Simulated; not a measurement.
# CH4, r2SCAN: a self-consistent calculation at fixed positions

Program: an electronic-structure code (development build), plane waves with its own PAW datasets. The system is an isolated atom, molecule or cluster in a periodic box.

## Input

Lengths are in Å, energies in eV and positions fractional. Keys for the starting density, mixing and convergence are left out.

```yaml
crystal:
  lattice:
    - [12.289676, 0.0, 0.0]
    - [0.0, 12.516921, 0.0]
    - [0.0, 0.0, 12.535816]
  atoms:
    - { symbol: C, position: [0.50878312, 0.514960729, 0.500901832] }
    - { symbol: H, position: [0.504160352, 0.434393077, 0.467848868] }
    - { symbol: H, position: [0.442425324, 0.541118153, 0.51191145] }
    - { symbol: H, position: [0.557574676, 0.515456332, 0.566261679] }
    - { symbol: H, position: [0.55609828, 0.565606923, 0.433738321] }
kpoints:
  mp_grid: { grid: [1, 1, 1], shift: [0.0, 0.0, 0.0] }
magnetization:
  spin_polarized: false
scf:
  occupations: { method: gaussian, width: 0.0121 }
  lower_state_search: "off"
hamiltonian:
  pseudopotentials: { kind: paw }
  xc: r2scan
basis:
  ecutwfc: 500
```

## Result

- Free energy: -315.4312 eV per cell, -63.0862 eV per atom (its zero depends on the PAW datasets)
- Energy extrapolated to zero smearing: -315.4312 eV per cell
- Valence electrons: 8
- k-points at the start of the run: 1
- Spin: not polarised

Electrons near each atom are the smooth valence density's integral over a sphere (radii in Å: C 1.06, H 0.66). The spheres may overlap, only waves up to 11 Å⁻¹ are summed, and the values aren't ionic charges.

| Atom | Electrons |
|---|---|
| C 1 | 4.81 |
| H 2 | 0.87 |
| H 3 | 1.18 |
| H 4 | 0.97 |
| H 5 | 0.75 |

Long-wave Fourier components of the smooth valence density, as its integral over the cell times exp(-iG·r), in electrons:

| h k l | d, Å | Re | Im |
|---|---|---|---|
| 0 0 1 | 12.536 | -7.60 | -0.11 |
| 0 1 0 | 12.517 | -7.57 | 0.71 |
| 1 0 0 | 12.290 | -7.59 | 0.58 |
| 0 1 1 | 8.857 | 7.22 | -0.60 |
| 0 1 -1 | 8.857 | 7.17 | -0.72 |
| 1 0 1 | 8.776 | 7.25 | -0.41 |
| 1 0 -1 | 8.776 | 7.19 | -0.62 |
| 1 1 0 | 8.769 | 7.10 | -1.19 |
| 1 -1 0 | 8.769 | 7.27 | 0.11 |
| 1 1 1 | 7.186 | -6.80 | 1.05 |
| 1 1 -1 | 7.186 | -6.73 | 1.11 |
| 1 -1 1 | 7.186 | -6.91 | -0.23 |
| 1 -1 -1 | 7.186 | -6.92 | -0.02 |
| 0 0 2 | 6.268 | 6.53 | 0.18 |

This state isn't known to be the ground state.
